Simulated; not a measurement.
# BeK3As2, a composed functional: a self-consistent calculation at fixed positions

Program: an electronic-structure code (development build), plane waves with its own PAW datasets. The cell is a crystal's, with a point defect. It was generated, and needn't be a real material.

## Input

Lengths are in Å, energies in eV and positions fractional. Keys for the starting density, mixing and convergence are left out.

```yaml
crystal:
  lattice:
    - [2.914262, 5.023956, 0.027544]
    - [-2.835726, 4.978614, 0.116959]
    - [-0.161544, -3.207884, 8.676481]
  atoms:
    - { symbol: Be, position: [0.037857, 0.973339, 0.003936] }
    - { symbol: K, position: [0.649585, 0.585357, 0.873049] }
    - { symbol: As, position: [0.136915, 0.089275, 0.241424] }
    - { symbol: As, position: [0.88437, 0.933351, 0.723842] }
    - { symbol: K, position: [0.132232, 0.222283, 0.633695] }
    - { symbol: K, position: [0.756588, 0.838852, 0.38308] }
kpoints:
  mp_grid: { grid: [4, 4, 2], shift: [0.0, 0.0, 0.0] }
magnetization:
  spin_polarized: false
scf:
  occupations: { method: fermi_dirac }
  lower_state_search: "off"
hamiltonian:
  pseudopotentials: { kind: paw }
  xc: { exchange: { b88: 0.69, slater: 0.31 }, correlation: pbe }
basis:
  ecutwfc: 420
```

## Result

- Free energy: -14308.4655 eV per cell, -2384.7442 eV per atom (its zero depends on the PAW datasets)
- Energy extrapolated to zero smearing: -14308.3781 eV per cell
- Valence electrons: 59
- k-points at the start of the run: 20
- Spin: not polarised

Electrons near each atom are the smooth valence density's integral over a sphere (radii in Å: Be 1.31, K 1.40, As 1.40). The spheres may overlap, only waves up to 11 Å⁻¹ are summed, and the values aren't ionic charges.

| Atom | Electrons |
|---|---|
| Be 1 | 1.64 |
| K 2 | 7.82 |
| As 3 | 13.94 |
| As 4 | 13.93 |
| K 5 | 7.84 |
| K 6 | 7.85 |

Long-wave Fourier components of the smooth valence density, as its integral over the cell times exp(-iG·r), in electrons:

| h k l | d, Å | Re | Im |
|---|---|---|---|
| 0 0 1 | 8.719 | -5.63 | 6.22 |
| 1 0 0 | 4.917 | 20.1 | 5.85 |
| 0 1 0 | 4.899 | 22.8 | 1.14 |
| 1 1 -1 | 4.884 | 20.6 | -11.1 |
| 1 1 0 | 4.716 | -0.76 | -9.22 |
| 1 0 -1 | 4.705 | 7.59 | -1.52 |
| 0 1 -1 | 4.565 | -2.12 | 6.34 |
| 0 0 2 | 4.359 | -23.3 | 1.05 |
| 0 1 1 | 4.027 | -12.5 | -3.19 |
| 1 0 1 | 3.957 | -18.5 | 1.39 |
| 1 1 -2 | 3.917 | -5.73 | 4.90 |
| 1 1 1 | 3.668 | -5.00 | -1.94 |
| 1 0 -2 | 3.645 | -1.55 | 12.9 |
| 0 1 -2 | 3.522 | -5.34 | 9.90 |

This state isn't known to be the ground state.
